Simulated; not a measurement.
# Pb2Ni3S2, a composed functional: a self-consistent calculation at fixed positions

Program: an electronic-structure code (development build), plane waves with its own PAW datasets. The cell matches entry 9000048 of the Crystallography Open Database, at 1.027 times its volume per atom.

## Input

Lengths are in Å, energies in eV and positions fractional. Keys for the starting density, mixing and convergence are left out.

```yaml
crystal:
  lattice:
    - [2.812729, -1.623927, -4.593162]
    - [0.0, 3.247865, -4.593162]
    - [2.812729, 1.623927, 4.593162]
  atoms:
    - { symbol: Pb, position: [0.0, 0.0, 0.0] }
    - { symbol: Pb, position: [0.5, 0.5, 0.5] }
    - { symbol: Ni, position: [0.5, 0.0, 0.5] }
    - { symbol: Ni, position: [0.0, 0.5, 0.5] }
    - { symbol: Ni, position: [0.0, 0.0, 0.5] }
    - { symbol: S, position: [0.285, 0.285, 0.855] }
    - { symbol: S, position: [0.715, 0.715, 0.145] }
kpoints:
  mp_grid: { grid: [2, 2, 2], shift: [0, 0, 0] }
magnetization:
  spin_polarized: false
scf:
  occupations: { method: fermi_dirac, width: 0.0493 }
hamiltonian:
  pseudopotentials: { kind: paw }
  xc: { exchange: pbe, correlation: pbe, exx: { coeff: 0.331 } }
basis:
  ecutwfc: 420
```

## Result

The hybrid ran on the mesh above. Its free energy and density were then corrected to a 4×4×4 mesh, by adding the change that a PBE run showed between the two meshes.

- Free energy: -43134.5362 eV per cell, -6162.0766 eV per atom (its zero depends on the PAW datasets)
- Valence electrons: 94
- k-points at the start of the run: 4
- Spin: not polarised

Electrons near each atom are the smooth valence density's integral over a sphere (radii in Å: Pb 1.40, Ni 1.38, S 1.32). The spheres may overlap, only waves up to 11 Å⁻¹ are summed, and the values aren't ionic charges.

| Atom | Electrons |
|---|---|
| Pb 1 | 11.92 |
| Pb 2 | 11.94 |
| Ni 3 | 17.72 |
| Ni 4 | 17.72 |
| Ni 5 | 17.72 |
| S 6 | 5.37 |
| S 7 | 5.37 |

Long-wave Fourier components of the smooth valence density, as its integral over the cell times exp(-iG·r), in electrons:

| h k l | d, Å | Re | Im |
|---|---|---|---|
| 0 0 1 | 4.593 | -42.4 | 0.00 |
| 0 1 0 | 4.593 | 14.0 | 0.00 |
| 1 0 0 | 4.593 | 14.0 | 0.00 |
| 1 1 -1 | 4.593 | 14.0 | 0.00 |
| 1 0 -1 | 3.978 | -3.17 | 0.00 |
| 0 1 -1 | 3.978 | -3.17 | 0.00 |
| 1 1 0 | 3.978 | -3.17 | 0.00 |
| 0 1 1 | 2.813 | 3.50 | 0.00 |
| 1 0 1 | 2.813 | 3.50 | 0.00 |
| 1 1 -2 | 2.813 | 3.50 | 0.00 |
| 2 1 -1 | 2.813 | 5.22 | 0.00 |
| 1 2 -1 | 2.813 | 5.22 | 0.00 |
| 1 -1 0 | 2.813 | 5.22 | 0.00 |
| 1 1 1 | 2.399 | 9.06 | 0.00 |

A later search on this cell and these settings reached a state 33 meV per atom lower, so the state above isn't the ground state.
